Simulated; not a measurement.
# Ba2O6NaOs, PBEsol: a self-consistent calculation at fixed positions

Program: an electronic-structure code (development build), plane waves with its own PAW datasets. The cell is disordered. It was generated, and needn't be a real material.

## Input

Lengths are in Å, energies in eV and positions fractional. Keys for the starting density, mixing and convergence are left out.

```yaml
crystal:
  lattice:
    - [6.886273, -0.073116, -0.559762]
    - [-0.351408, 5.156989, -0.477793]
    - [-0.148912, 0.593741, 4.411265]
  atoms:
    - { symbol: Ba, position: [0.810411, 0.40714, 0.779773] }
    - { symbol: Ba, position: [0.989332, 0.904322, 0.281573] }
    - { symbol: O, position: [0.126464, 0.735013, 0.811944] }
    - { symbol: O, position: [0.797542, 0.907884, 0.746115] }
    - { symbol: O, position: [0.491576, 0.545988, 0.455451] }
    - { symbol: O, position: [0.504819, 0.728381, 0.130437] }
    - { symbol: O, position: [0.375939, 0.292849, 0.629148] }
    - { symbol: O, position: [0.265716, 0.586434, 0.585648] }
    - { symbol: Na, position: [0.263223, 0.390956, 0.076796] }
    - { symbol: Os, position: [0.482881, 0.909709, 0.676417] }
kpoints:
  mp_grid: { grid: [3, 4, 4], shift: [0.0, 0.0, 0.0] }
magnetization:
  spin_polarized: false
scf:
  occupations: { method: fermi_dirac, width: 0.0909 }
  lower_state_search: "off"
hamiltonian:
  pseudopotentials: { kind: paw }
  xc: pbesol
basis:
  ecutwfc: 420
```

## Result

- Free energy: -27805.3943 eV per cell, -2780.5394 eV per atom (its zero depends on the PAW datasets)
- Energy extrapolated to zero smearing: -27805.3087 eV per cell
- Valence electrons: 81
- k-points at the start of the run: 26
- Spin: not polarised

Electrons near each atom are the smooth valence density's integral over a sphere (radii in Å: Ba 1.40, O 0.95, Na 1.40, Os 1.40). The spheres may overlap, only waves up to 11 Å⁻¹ are summed, and the values aren't ionic charges.

| Atom | Electrons |
|---|---|
| Ba 1 | 7.46 |
| Ba 2 | 7.46 |
| O 3 | 5.54 |
| O 4 | 5.61 |
| O 5 | 5.55 |
| O 6 | 5.47 |
| O 7 | 5.53 |
| O 8 | 5.52 |
| Na 9 | 8.51 |
| Os 10 | 14.54 |

Long-wave Fourier components of the smooth valence density, as the integral over the cell of the density times exp(-iG·r), in electrons:

| h k l | d, Å | Re | Im |
|---|---|---|---|
| 1 0 0 | 6.849 | -14.3 | -10.3 |
| 0 1 0 | 5.175 | -3.01 | 15.2 |
| 0 0 1 | 4.421 | -6.16 | 18.7 |
| 1 -1 0 | 4.266 | 2.81 | 13.4 |
| 1 1 0 | 4.003 | -0.09 | 8.42 |
| 1 0 -1 | 3.920 | 12.3 | 6.04 |
| 1 0 1 | 3.538 | 5.89 | -4.68 |
| 2 0 0 | 3.424 | 4.84 | 10.6 |
| 0 1 1 | 3.422 | -5.53 | 3.29 |
| 0 1 -1 | 3.304 | 1.29 | -7.94 |
| 1 -1 -1 | 3.235 | -1.14 | 17.0 |
| 1 1 -1 | 3.025 | -1.39 | 6.83 |
| 2 -1 0 | 2.947 | 5.27 | -13.5 |
| 1 -1 1 | 2.928 | 2.64 | -12.9 |

This state isn't known to be the ground state.
